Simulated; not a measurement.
# FeIn5Co, PBEsol with spin-orbit coupling: a self-consistent calculation at fixed positions

Program: an electronic-structure code (development build), plane waves with its own PAW datasets. The cell is a known structure type with other elements put in, then strained and with its atoms displaced. It was generated, and needn't be a real material.

## Input

Lengths are in Å, energies in eV and positions fractional. Keys for the starting density, mixing and convergence are left out.

```yaml
crystal:
  lattice:
    - [4.564189, -0.041012, 0.068153]
    - [-0.041012, 4.470259, 0.000379]
    - [0.111116, 0.000618, 7.547358]
  atoms:
    - { symbol: Fe, position: [0.001694, 0.988637, 0.990288] }
    - { symbol: In, position: [0.486619, 0.524708, 0.994692] }
    - { symbol: In, position: [0.489469, 0.997764, 0.308588] }
    - { symbol: In, position: [0.000927, 0.498747, 0.306005] }
    - { symbol: In, position: [0.510964, 0.985146, 0.695871] }
    - { symbol: In, position: [0.992293, 0.506314, 0.686831] }
    - { symbol: Co, position: [0.992471, 0.997459, 0.496275] }
kpoints:
  mp_grid: { grid: [4, 4, 3], shift: [0.5, 0.0, 0.0] }
magnetization:
  noncollinear: true
  spin_orbit: true
scf:
  occupations: { method: fermi_dirac, width: 0.054 }
hamiltonian:
  pseudopotentials: { kind: paw_fr }
  xc: pbesol
basis:
  ecutwfc: 420
```

## Result

- Free energy: -37175.6493 eV per cell, -5310.8070 eV per atom (its zero depends on the PAW datasets)
- Energy extrapolated to zero smearing: -37175.6025 eV per cell
- Valence electrons: 98
- k-points at the start of the run: 24
- Spin: spinor wavefunctions, with every site's spin moment under 0.01 μB

Electrons near each atom are the smooth valence density's integral over a sphere (radii in Å: Fe 1.40, In 1.40, Co 1.39). The spheres may overlap, only waves up to 11 Å⁻¹ are summed, and the values aren't ionic charges.

| Atom | Electrons |
|---|---|
| Fe 1 | 15.05 |
| In 2 | 11.38 |
| In 3 | 11.47 |
| In 4 | 11.49 |
| In 5 | 11.47 |
| In 6 | 11.50 |
| Co 7 | 16.69 |

Long-wave Fourier components of the smooth valence density, as its integral over the cell times exp(-iG·r), in electrons:

| h k l | d, Å | Re | Im |
|---|---|---|---|
| 0 0 1 | 7.545 | -6.08 | 0.85 |
| 1 0 0 | 4.562 | 18.6 | 0.17 |
| 0 1 0 | 4.470 | 18.6 | 4.12 |
| 1 0 1 | 3.956 | -12.4 | -1.84 |
| 1 0 -1 | 3.854 | -9.08 | -1.63 |
| 0 1 1 | 3.846 | -11.1 | 2.04 |
| 0 1 -1 | 3.845 | -8.71 | 1.30 |
| 0 0 2 | 3.772 | 8.96 | 2.62 |
| 1 -1 0 | 3.222 | 0.80 | 1.59 |
| 1 1 0 | 3.164 | 0.99 | 0.08 |
| 1 -1 1 | 2.985 | 15.8 | 1.19 |
| 1 0 2 | 2.950 | 17.7 | 0.28 |
| 1 -1 -1 | 2.942 | 17.2 | -0.41 |
| 1 1 1 | 2.940 | 16.3 | 0.34 |

A later search on this cell and these settings reached a lower state, so the state above isn't the ground state.
